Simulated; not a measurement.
# Tl3Y3Mg3, a composed functional: a self-consistent calculation at fixed positions

Program: an electronic-structure code (development build), plane waves with its own PAW datasets. The cell is strained, with displaced atoms. It was generated, and needn't be a real material.

## Input

Lengths are in Å, energies in eV and positions fractional. Keys for the starting density, mixing and convergence are left out.

```yaml
crystal:
  lattice:
    - [3.847078, 6.680936, -0.060578]
    - [-3.847364, 6.681102, -0.034371]
    - [-0.016058, -0.033589, 4.852704]
  atoms:
    - { symbol: Tl, position: [0.337439, 0.29744, 0.546916] }
    - { symbol: Tl, position: [0.666004, 0.634403, 0.446274] }
    - { symbol: "Y", position: [0.525913, 0.483074, 0.993034] }
    - { symbol: "Y", position: [0.465657, 0.022442, 0.989052] }
    - { symbol: "Y", position: [0.014856, 0.585554, 0.014207] }
    - { symbol: Tl, position: [0.031905, 0.006422, 0.961313] }
    - { symbol: Mg, position: [0.239595, 0.796687, 0.509988] }
    - { symbol: Mg, position: [0.793415, 0.98261, 0.518966] }
    - { symbol: Mg, position: [0.01798, 0.23802, 0.491436] }
kpoints:
  mp_grid: { grid: [3, 3, 4], shift: [0.0, 0.0, 0.0] }
magnetization:
  spin_polarized: false
scf:
  occupations: { method: fermi_dirac }
  lower_state_search: "off"
hamiltonian:
  pseudopotentials: { kind: paw }
  xc: { exchange: r2scan, correlation: pbesol }
basis:
  ecutwfc: 500
```

## Result

- Free energy: -51805.4739 eV per cell, -5756.1638 eV per atom (its zero depends on the PAW datasets)
- Energy extrapolated to zero smearing: -51805.4376 eV per cell
- Valence electrons: 102
- k-points at the start of the run: 19
- Spin: not polarised

Electrons near each atom are the smooth valence density's integral over a sphere (radii in Å: Tl 1.40, Y 1.40, Mg 1.40). The spheres may overlap, only waves up to 11 Å⁻¹ are summed, and the values aren't ionic charges.

| Atom | Electrons |
|---|---|
| Tl 1 | 11.51 |
| Tl 2 | 11.47 |
| Y 3 | 8.72 |
| Y 4 | 8.75 |
| Y 5 | 8.67 |
| Tl 6 | 11.44 |
| Mg 7 | 8.93 |
| Mg 8 | 8.83 |
| Mg 9 | 8.92 |

Long-wave Fourier components of the smooth valence density, as the integral over the cell of the density times exp(-iG·r), in electrons:

| h k l | d, Å | Re | Im |
|---|---|---|---|
| 1 1 0 | 6.681 | 2.57 | -2.95 |
| 0 1 0 | 6.668 | 4.91 | 0.27 |
| 1 0 0 | 6.667 | 2.67 | -4.81 |
| 0 0 1 | 4.852 | -11.3 | 3.29 |
| 1 1 -1 | 3.952 | 7.71 | 2.29 |
| 1 0 -1 | 3.947 | -4.58 | -2.25 |
| 0 1 -1 | 3.926 | -3.90 | -2.34 |
| 0 1 1 | 3.921 | 4.43 | 7.81 |
| 1 1 1 | 3.900 | -2.52 | 6.75 |
| 1 0 1 | 3.900 | 4.78 | -0.74 |
| 1 2 0 | 3.855 | 10.4 | 13.1 |
| 2 1 0 | 3.854 | 10.7 | -4.91 |
| 1 -1 0 | 3.847 | 17.1 | 0.06 |
| 2 2 0 | 3.340 | 5.01 | -12.4 |

This state isn't known to be the ground state.
